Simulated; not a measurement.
# Pd3CdLu, r2SCANh: a self-consistent calculation at fixed positions

Program: an electronic-structure code (development build), plane waves with its own PAW datasets. The cell is a known structure type with other elements put in, at an estimated volume. It was generated, and needn't be a real material.

## Input

Lengths are in Å, energies in eV and positions fractional. Keys for the starting density, mixing and convergence are left out.

```yaml
crystal:
  lattice:
    - [4.527679, 0.0, 0.0]
    - [0.0, 4.527679, 0.0]
    - [0.0, 0.0, 4.527679]
  atoms:
    - { symbol: Pd, position: [0.0, 0.5, 0.5] }
    - { symbol: Pd, position: [0.5, 0.0, 0.5] }
    - { symbol: Pd, position: [0.5, 0.5, 0.0] }
    - { symbol: Cd, position: [0.5, 0.5, 0.5] }
    - { symbol: Lu, position: [0.0, 0.0, 0.0] }
kpoints:
  mp_grid: { grid: [2, 2, 2], shift: [0, 0, 0] }
magnetization:
  spin_polarized: false
scf:
  occupations: { method: fermi_dirac, width: 0.09 }
hamiltonian:
  pseudopotentials: { kind: paw }
  xc: r2scanh
basis:
  ecutwfc: 500
```

## Result

The hybrid ran on the mesh above. Its free energy and density were then corrected to a 4×4×4 mesh, by adding the change that an r2SCAN run showed between the two meshes.

- Free energy: -43963.4275 eV per cell, -8792.6855 eV per atom (its zero depends on the PAW datasets)
- Valence electrons: 99
- k-points at the start of the run: 4
- Spin: not polarised

Electrons near each atom are the smooth valence density's integral over a sphere (radii in Å: Pd 1.40, Cd 1.40, Lu 1.40). The spheres may overlap, only waves up to 11 Å⁻¹ are summed, and the values aren't ionic charges.

| Atom | Electrons |
|---|---|
| Pd 1 | 17.66 |
| Pd 2 | 17.66 |
| Pd 3 | 17.66 |
| Cd 4 | 20.27 |
| Lu 5 | 22.57 |

Long-wave Fourier components of the smooth valence density, as its integral over the cell times exp(-iG·r), in electrons:

| h k l | d, Å | Re | Im |
|---|---|---|---|
| 0 0 1 | 4.528 | -10.8 | 0.00 |
| 0 1 0 | 4.528 | -10.8 | 0.00 |
| 1 0 0 | 4.528 | -10.8 | 0.00 |
| 0 1 1 | 3.202 | 19.4 | 0.00 |
| 0 1 -1 | 3.202 | 19.4 | 0.00 |
| 1 0 1 | 3.202 | 19.4 | 0.00 |
| 1 0 -1 | 3.202 | 19.4 | 0.00 |
| 1 1 0 | 3.202 | 19.4 | 0.00 |
| 1 -1 0 | 3.202 | 19.4 | 0.00 |
| 1 1 1 | 2.614 | 34.5 | 0.00 |
| 1 1 -1 | 2.614 | 34.5 | 0.00 |
| 1 -1 1 | 2.614 | 34.5 | 0.00 |
| 1 -1 -1 | 2.614 | 34.5 | 0.00 |
| 0 0 2 | 2.264 | 51.2 | 0.00 |

This state isn't known to be the ground state.
